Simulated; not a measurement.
# S, PBE: a self-consistent calculation at fixed positions

Program: an electronic-structure code (development build), plane waves with its own PAW datasets. The system is an isolated atom, molecule or cluster in a periodic box.

## Input

Lengths are in Å, energies in eV and positions fractional. Keys for the starting density, mixing and convergence are left out.

```yaml
crystal:
  lattice:
    - [6.950995, 0.0, 0.0]
    - [0.0, 9.108818, 0.0]
    - [0.0, 0.0, 9.37313]
  atoms:
    - { symbol: S, position: [0.940891, 0.12309, 0.660116] }
kpoints:
  mp_grid: { grid: [1, 1, 1], shift: [0.0, 0.0, 0.0] }
magnetization:
  spin_polarized: false
scf:
  occupations: { method: fermi_dirac }
  lower_state_search: "off"
hamiltonian:
  pseudopotentials: { kind: paw }
  xc: pbe
basis:
  ecutwfc: 420
```

## Result

- Free energy: -898.3419 eV per cell, -898.3419 eV per atom (its zero depends on the PAW datasets)
- Energy extrapolated to zero smearing: -898.1510 eV per cell
- Valence electrons: 6
- k-points at the start of the run: 1
- Spin: not polarised

Electrons near each atom are the smooth valence density's integral over a sphere (radii in Å: S 1.32). The spheres may overlap, only waves up to 11 Å⁻¹ are summed, and the values aren't ionic charges.

| Atom | Electrons |
|---|---|
| S 1 | 4.69 |

Long-wave Fourier components of the smooth valence density, as its integral over the cell times exp(-iG·r), in electrons:

| h k l | d, Å | Re | Im |
|---|---|---|---|
| 0 0 1 | 9.373 | -2.92 | 4.61 |
| 0 1 0 | 9.109 | 3.88 | -3.79 |
| 1 0 0 | 6.951 | 4.71 | 1.84 |
| 0 1 1 | 6.532 | 1.02 | 4.83 |
| 0 1 -1 | 6.532 | -4.81 | -1.14 |
| 1 0 1 | 5.583 | -3.71 | 2.73 |
| 1 0 -1 | 5.583 | -0.89 | -4.53 |
| 1 1 0 | 5.526 | 4.22 | -1.80 |
| 1 -1 0 | 5.526 | 1.90 | 4.18 |
| 1 1 1 | 4.760 | -0.68 | 4.13 |
| 1 1 -1 | 4.760 | -3.45 | -2.38 |
| 1 -1 1 | 4.760 | -4.15 | -0.58 |
| 1 -1 -1 | 4.760 | 2.30 | -3.50 |
| 0 0 2 | 4.687 | -1.77 | -3.74 |

This state isn't known to be the ground state.
